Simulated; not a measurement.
# Zr2O2Si2, PBE: a self-consistent calculation at fixed positions

Program: an electronic-structure code (development build), plane waves with its own PAW datasets. The cell matches entry 1538428 of the Crystallography Open Database, at 1.015 times its volume per atom.

## Input

Lengths are in Å, energies in eV and positions fractional. Keys for the starting density, mixing and convergence are left out.

```yaml
crystal:
  lattice:
    - [3.53767, 0.0, 0.0]
    - [0.0, 3.53767, 0.0]
    - [0.0, 0.0, 7.969808]
  atoms:
    - { symbol: Zr, position: [0.0, 0.5, 0.27] }
    - { symbol: Zr, position: [0.5, 0.0, 0.73] }
    - { symbol: O, position: [0.0, 0.5, 0.625] }
    - { symbol: O, position: [0.5, 0.0, 0.375] }
    - { symbol: Si, position: [0.0, 0.0, 0.0] }
    - { symbol: Si, position: [0.5, 0.5, 0.0] }
kpoints:
  mp_grid: { grid: [5, 5, 3], shift: [0.5, 0.5, 0.5] }
magnetization:
  spin_polarized: false
scf:
  occupations: { method: fermi_dirac }
  lower_state_search: "off"
hamiltonian:
  pseudopotentials: { kind: paw }
  xc: pbe
basis:
  ecutwfc: 420
```

## Result

- Free energy: -10777.2569 eV per cell, -1796.2095 eV per atom (its zero depends on the PAW datasets)
- Energy extrapolated to zero smearing: -10777.2166 eV per cell
- Valence electrons: 44
- k-points at the start of the run: 12
- Spin: not polarised

Electrons near each atom are the smooth valence density's integral over a sphere (radii in Å: Zr 1.40, O 0.95, Si 1.40). The spheres may overlap, only waves up to 11 Å⁻¹ are summed, and the values aren't ionic charges.

| Atom | Electrons |
|---|---|
| Zr 1 | 9.77 |
| Zr 2 | 9.77 |
| O 3 | 5.46 |
| O 4 | 5.46 |
| Si 5 | 3.67 |
| Si 6 | 3.67 |

Long-wave Fourier components of the smooth valence density, as its integral over the cell times exp(-iG·r), in electrons:

| h k l | d, Å | Re | Im |
|---|---|---|---|
| 0 0 1 | 7.970 | -4.08 | 0.00 |
| 0 0 2 | 3.985 | -10.9 | 0.00 |
| 0 1 1 | 3.233 | 0.00 | 5.95 |
| 0 1 -1 | 3.233 | 0.00 | -5.95 |
| 1 0 1 | 3.233 | 0.00 | -5.95 |
| 1 0 -1 | 3.233 | 0.00 | 5.95 |
| 0 0 3 | 2.657 | 10.4 | 0.00 |
| 0 1 2 | 2.646 | 0.00 | 5.83 |
| 0 1 -2 | 2.646 | 0.00 | -5.83 |
| 1 0 2 | 2.646 | 0.00 | -5.83 |
| 1 0 -2 | 2.646 | 0.00 | 5.83 |
| 1 1 0 | 2.502 | -15.8 | 0.00 |
| 1 -1 0 | 2.502 | -15.8 | 0.00 |
| 1 1 1 | 2.387 | 7.13 | 0.00 |

This state isn't known to be the ground state.
